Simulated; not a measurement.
# Cs2Cl6Au2, PBE: a self-consistent calculation at fixed positions

Program: an electronic-structure code (development build), plane waves with its own PAW datasets. The cell matches entry 2310082 of the Crystallography Open Database, at 1.040 times its volume per atom.

## Input

Lengths are in Å, energies in eV and positions fractional. Keys for the starting density, mixing and convergence are left out.

```yaml
crystal:
  lattice:
    - [-3.639537, 3.639537, 5.075596]
    - [3.639537, -3.639537, 5.075596]
    - [3.639537, 3.639537, -5.075596]
  atoms:
    - { symbol: Cs, position: [0.75, 0.25, 0.5] }
    - { symbol: Cs, position: [0.25, 0.75, 0.5] }
    - { symbol: Cl, position: [0.261, 0.261, 0.522] }
    - { symbol: Cl, position: [0.261, 0.739, 0.0] }
    - { symbol: Cl, position: [0.739, 0.739, 0.478] }
    - { symbol: Cl, position: [0.739, 0.261, 0.0] }
    - { symbol: Au, position: [0.5, 0.5, 0.0] }
    - { symbol: Cl, position: [0.204, 0.204, 0.0] }
    - { symbol: Cl, position: [0.796, 0.796, 0.0] }
    - { symbol: Au, position: [0.0, 0.0, 0.0] }
kpoints:
  mp_grid: { grid: [3, 3, 4], shift: [0.0, 0.0, 0.0] }
magnetization:
  spin_polarized: false
scf:
  occupations: { method: fermi_dirac }
  lower_state_search: "off"
hamiltonian:
  pseudopotentials: { kind: paw }
  xc: pbe
basis:
  ecutwfc: 420
```

## Result

- Free energy: -44126.0494 eV per cell, -4412.6049 eV per atom (its zero depends on the PAW datasets)
- Energy extrapolated to zero smearing: -44126.0292 eV per cell
- Valence electrons: 98
- k-points at the start of the run: 14
- Spin: not polarised

Electrons near each atom are the smooth valence density's integral over a sphere (radii in Å: Cs 1.40, Cl 1.28, Au 1.40). The spheres may overlap, only waves up to 11 Å⁻¹ are summed, and the values aren't ionic charges.

| Atom | Electrons |
|---|---|
| Cs 1 | 6.69 |
| Cs 2 | 6.69 |
| Cl 3 | 6.21 |
| Cl 4 | 6.21 |
| Cl 5 | 6.21 |
| Cl 6 | 6.21 |
| Au 7 | 17.75 |
| Cl 8 | 6.53 |
| Cl 9 | 6.53 |
| Au 10 | 18.38 |

Long-wave Fourier components of the smooth valence density, as its integral over the cell times exp(-iG·r), in electrons:

| h k l | d, Å | Re | Im |
|---|---|---|---|
| 0 1 0 | 5.915 | 1.72 | 0.00 |
| 0 1 -1 | 5.915 | 1.72 | 0.00 |
| 1 0 0 | 5.915 | 1.72 | 0.00 |
| 1 0 -1 | 5.915 | 1.72 | 0.00 |
| 0 0 1 | 5.147 | 31.0 | 0.00 |
| 1 -1 0 | 5.147 | 31.0 | 0.00 |
| 1 1 -1 | 5.076 | 32.5 | 0.00 |
| 1 -1 1 | 3.639 | 26.5 | 0.00 |
| 1 -1 -1 | 3.639 | 26.5 | 0.00 |
| 0 2 -1 | 3.614 | 27.6 | 0.00 |
| 1 1 0 | 3.614 | 27.6 | 0.00 |
| 1 1 -2 | 3.614 | 27.6 | 0.00 |
| 2 0 -1 | 3.614 | 27.6 | 0.00 |
| 0 1 1 | 3.100 | 3.09 | 0.00 |

This state isn't known to be the ground state.
